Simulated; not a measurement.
# Cl2N2Ti2, PBE +U: a self-consistent calculation at fixed positions

Program: an electronic-structure code (development build), plane waves with its own PAW datasets. The cell is strained, with displaced atoms. It was generated, and needn't be a real material.

## Input

Lengths are in Å, energies in eV and positions fractional. Keys for the starting density, mixing and convergence are left out.

```yaml
crystal:
  lattice:
    - [4.007404, 0.063347, 0.208407]
    - [0.052422, 3.337946, 0.047661]
    - [0.413055, 0.11415, 8.060272]
  atoms:
    - { symbol: Cl, position: [0.992448, 0.943398, 0.331159] }
    - { symbol: Cl, position: [0.496601, 0.471689, 0.669104] }
    - { symbol: "N", position: [0.986745, 0.027119, 0.97057] }
    - { symbol: "N", position: [0.494814, 0.515842, 0.035091] }
    - { symbol: Ti, position: [0.98735, 0.521555, 0.102076] }
    - { symbol: Ti, position: [0.528385, 0.977871, 0.898283] }
kpoints:
  mp_grid: { grid: [5, 5, 3], shift: [0.5, 0.5, 0.5] }
magnetization:
  spin_polarized: false
scf:
  occupations: { method: gaussian, width: 0.0783 }
  lower_state_search: "off"
hamiltonian:
  pseudopotentials: { kind: paw }
  xc: pbe
  hubbard:
    projectors: all-electron-ortho-atomic
    sites: [{ species: Ti, l: d, u: 1.9, j: 0.66 }]
basis:
  ecutwfc: 420
```

## Result

- Free energy: -7932.9669 eV per cell, -1322.1612 eV per atom (its zero depends on the PAW datasets)
- Energy extrapolated to zero smearing: -7932.9669 eV per cell
- Valence electrons: 48
- k-points at the start of the run: 38
- Spin: not polarised

Electrons near each atom are the smooth valence density's integral over a sphere (radii in Å: Cl 1.28, N 1.02, Ti 1.40). The spheres may overlap, only waves up to 11 Å⁻¹ are summed, and the values aren't ionic charges.

| Atom | Electrons |
|---|---|
| Cl 1 | 6.23 |
| Cl 2 | 6.22 |
| N 3 | 4.99 |
| N 4 | 5.00 |
| Ti 5 | 11.44 |
| Ti 6 | 11.43 |

Eigenvalues of the Hubbard occupation matrices (for one spin):

- Ti 5 3d: 0.17 0.17 0.21 0.32 0.35
- Ti 6 3d: 0.16 0.19 0.21 0.30 0.36

Long-wave Fourier components of the smooth valence density, as its integral over the cell times exp(-iG·r), in electrons:

| h k l | d, Å | Re | Im |
|---|---|---|---|
| 0 0 1 | 8.026 | 20.6 | -0.18 |
| 0 0 2 | 4.013 | 7.60 | -0.28 |
| 1 0 0 | 3.990 | 0.09 | 2.50 |
| 1 0 1 | 3.728 | -0.21 | -14.2 |
| 1 0 -1 | 3.436 | 0.38 | 16.8 |
| 0 1 0 | 3.336 | -0.23 | 2.58 |
| 0 1 1 | 3.109 | 2.03 | 4.91 |
| 0 1 -1 | 3.052 | -1.80 | -2.75 |
| 1 0 2 | 2.986 | -0.93 | -4.32 |
| 1 0 -2 | 2.695 | 1.02 | 5.76 |
| 0 0 3 | 2.675 | 6.64 | -0.26 |
| 0 1 2 | 2.599 | -0.75 | 19.0 |
| 1 1 0 | 2.597 | -1.34 | 1.79 |
| 1 1 1 | 2.536 | -5.98 | -0.66 |

This state isn't known to be the ground state.
